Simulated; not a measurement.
# Eu3Ga4Ni4, r2SCAN: a self-consistent calculation at fixed positions

Program: an electronic-structure code (development build), plane waves with its own PAW datasets. The cell is strained, with displaced atoms. It was generated, and needn't be a real material.

## Input

Lengths are in Å, energies in eV and positions fractional. Keys for the starting density, mixing and convergence are left out.

```yaml
crystal:
  lattice:
    - [-3.752669, 3.695679, 3.829214]
    - [3.646427, -3.63257, 3.659864]
    - [3.73073, 3.610631, -3.766106]
  atoms:
    - { symbol: Eu, position: [0.00618, 0.509008, 0.519997] }
    - { symbol: Eu, position: [0.483833, 0.956096, 0.474934] }
    - { symbol: Eu, position: [0.507381, 0.509416, 0.009492] }
    - { symbol: Ga, position: [0.569356, 0.572603, 0.601258] }
    - { symbol: Ga, position: [0.418564, 0.982001, 0.000998] }
    - { symbol: Ga, position: [0.985828, 0.987549, 0.412358] }
    - { symbol: Ga, position: [0.99948, 0.438423, 0.017728] }
    - { symbol: Ni, position: [0.187251, 0.218516, 0.216609] }
    - { symbol: Ni, position: [0.754843, 0.997704, 0.998737] }
    - { symbol: Ni, position: [0.033571, 0.01873, 0.798235] }
    - { symbol: Ni, position: [0.005026, 0.77035, 0.017687] }
kpoints:
  mp_grid: { grid: [4, 4, 4], shift: [0.0, 0.0, 0.0] }
magnetization:
  spin_polarized: false
scf:
  occupations: { method: cold, width: 0.1603 }
hamiltonian:
  pseudopotentials: { kind: paw }
  xc: r2scan
basis:
  ecutwfc: 500
```

## Result

- Free energy: -64865.1654 eV per cell, -5896.8332 eV per atom (its zero depends on the PAW datasets)
- Energy extrapolated to zero smearing: -64865.1406 eV per cell
- Valence electrons: 175
- k-points at the start of the run: 36
- Spin: not polarised

Electrons near each atom are the smooth valence density's integral over a sphere (radii in Å: Eu 1.40, Ga 1.40, Ni 1.38). The spheres may overlap, only waves up to 11 Å⁻¹ are summed, and the values aren't ionic charges.

| Atom | Electrons |
|---|---|
| Eu 1 | 14.74 |
| Eu 2 | 14.73 |
| Eu 3 | 14.76 |
| Ga 4 | 12.16 |
| Ga 5 | 12.32 |
| Ga 6 | 12.23 |
| Ga 7 | 12.42 |
| Ni 8 | 18.00 |
| Ni 9 | 18.00 |
| Ni 10 | 17.89 |
| Ni 11 | 18.11 |

Long-wave Fourier components of the smooth valence density, as its integral over the cell times exp(-iG·r), in electrons:

| h k l | d, Å | Re | Im |
|---|---|---|---|
| 1 0 -1 | 5.330 | 23.3 | 5.25 |
| 1 0 0 | 5.273 | 28.0 | -3.72 |
| 1 -1 0 | 5.205 | 22.9 | 4.23 |
| 0 1 -1 | 5.185 | 24.7 | 2.64 |
| 0 1 0 | 5.180 | 25.6 | 6.70 |
| 0 0 1 | 5.176 | 31.3 | -3.83 |
| 1 1 -1 | 3.743 | 3.65 | -1.17 |
| 1 -1 -1 | 3.687 | 4.38 | -2.90 |
| 1 -1 1 | 3.653 | 10.5 | -0.48 |
| 2 0 -1 | 3.086 | -7.65 | -10.5 |
| 2 -1 -1 | 3.057 | -10.8 | -2.42 |
| 1 1 -2 | 3.045 | -10.7 | 9.46 |
| 2 -1 0 | 3.036 | -4.04 | -13.2 |
| 1 0 -2 | 3.027 | -8.25 | 11.1 |

This state isn't known to be the ground state.
